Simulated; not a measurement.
# N2, PBE: a self-consistent calculation at fixed positions

Program: an electronic-structure code (development build), plane waves with its own PAW datasets. The cell is disordered. It was generated, and needn't be a real material.

## Input

Lengths are in Å, energies in eV and positions fractional. Keys for the starting density, mixing and convergence are left out.

```yaml
crystal:
  lattice:
    - [3.043431, -0.388013, 0.110675]
    - [-0.210787, 2.615862, -0.045461]
    - [-0.710288, -0.185255, 2.22948]
  atoms:
    - { symbol: "N", position: [0.399068, 0.740147, 0.901738] }
    - { symbol: "N", position: [0.897602, 0.137456, 0.575067] }
kpoints:
  mp_grid: { grid: [6, 7, 8], shift: [0.5, 0.0, 0.5] }
magnetization:
  spin_polarized: false
scf:
  occupations: { method: fermi_dirac }
  lower_state_search: "off"
hamiltonian:
  pseudopotentials: { kind: paw }
  xc: pbe
basis:
  ecutwfc: 420
```

## Result

- Free energy: -760.0775 eV per cell, -380.0388 eV per atom (its zero depends on the PAW datasets)
- Energy extrapolated to zero smearing: -760.0577 eV per cell
- Valence electrons: 10
- k-points at the start of the run: 168
- Spin: not polarised

Electrons near each atom are the smooth valence density's integral over a sphere (radii in Å: N 1.02). The spheres may overlap, only waves up to 11 Å⁻¹ are summed, and the values aren't ionic charges.

| Atom | Electrons |
|---|---|
| N 1 | 4.26 |
| N 2 | 4.26 |

Long-wave Fourier components of the smooth valence density, as its integral over the cell times exp(-iG·r), in electrons:

| h k l | d, Å | Re | Im |
|---|---|---|---|
| 1 0 0 | 2.886 | -0.01 | 0.02 |
| 0 1 0 | 2.546 | 1.56 | 0.63 |
| 0 0 1 | 2.250 | -0.17 | 2.36 |
| 1 -1 0 | 2.177 | -1.03 | 3.97 |
| 1 0 -1 | 2.075 | -2.90 | -1.84 |
| 0 1 -1 | 1.807 | -0.63 | 1.95 |
| 1 1 0 | 1.721 | 2.30 | -1.40 |
| 1 -1 -1 | 1.647 | 0.55 | 0.10 |
| 0 1 1 | 1.586 | -0.98 | 2.00 |
| 1 0 1 | 1.575 | -1.50 | -1.30 |
| 1 1 -1 | 1.573 | -1.00 | -1.40 |
| 1 -1 1 | 1.494 | -1.38 | -0.47 |
| 2 0 0 | 1.443 | 0.53 | 1.74 |
| 2 0 -1 | 1.404 | 0.77 | -0.29 |

This state isn't known to be the ground state.
